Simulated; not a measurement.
# NdAg, PBE: a self-consistent calculation at fixed positions

Program: an electronic-structure code (development build), plane waves with its own PAW datasets. The cell is a known structure type with other elements put in, then strained and with its atoms displaced. It was generated, and needn't be a real material.

## Input

Lengths are in Å, energies in eV and positions fractional. Keys for the starting density, mixing and convergence are left out.

```yaml
crystal:
  lattice:
    - [0.087592, 2.818293, 3.015652]
    - [2.921173, 0.074318, 3.028926]
    - [2.901649, 2.812043, 0.093842]
  atoms:
    - { symbol: Nd, position: [0.006661, 0.002966, 0.993115] }
    - { symbol: Ag, position: [0.509715, 0.484228, 0.502161] }
kpoints:
  mp_grid: { grid: [6, 6, 6], shift: [0.0, 0.0, 0.5] }
magnetization:
  spin_polarized: true
scf:
  occupations: { method: gaussian, width: 0.1263 }
hamiltonian:
  pseudopotentials: { kind: paw }
  xc: pbe
basis:
  ecutwfc: 420
```

## Result

- Free energy: -14920.9223 eV per cell, -7460.4612 eV per atom (its zero depends on the PAW datasets)
- Energy extrapolated to zero smearing: -14920.9065 eV per cell
- Valence electrons: 33
- k-points at the start of the run: 108
- Spin: collinear
- Total spin moment of the cell: about 3.7 μB

Electrons near each atom are the smooth valence density's integral over a sphere (radii in Å: Nd 1.40, Ag 1.40). The spheres may overlap, only waves up to 11 Å⁻¹ are summed, and the values aren't ionic charges. The spin moments are the program's own, from other spheres that don't overlap.

| Atom | Electrons | Spin moment, μB |
|---|---|---|
| Nd 1 | 11.71 | 3.30 |
| Ag 2 | 18.34 | 0.03 |

Long-wave Fourier components of the smooth valence density, as its integral over the cell times exp(-iG·r), in electrons:

| h k l | d, Å | Re | Im |
|---|---|---|---|
| 1 1 1 | 3.412 | -6.10 | -0.47 |
| 0 1 0 | 3.294 | -6.02 | -1.47 |
| 1 0 0 | 3.278 | -6.06 | 0.51 |
| 0 0 1 | 3.271 | -6.09 | 0.50 |
| 1 1 0 | 2.973 | 19.0 | 0.09 |
| 0 1 1 | 2.866 | 18.3 | 1.19 |
| 1 0 1 | 2.777 | 17.8 | -0.88 |
| 1 2 1 | 2.102 | 12.4 | 0.96 |
| 2 1 1 | 2.058 | 12.1 | -0.52 |
| 1 0 -1 | 2.027 | 11.8 | -0.68 |
| 1 1 2 | 2.018 | 11.7 | 0.18 |
| 0 1 -1 | 2.002 | 11.5 | 0.74 |
| 1 -1 0 | 1.971 | 11.1 | -1.37 |
| 2 2 1 | 1.812 | -4.68 | -0.63 |

This state isn't known to be the ground state. An open f shell has many self-consistent states, and a run often ends in a higher one.
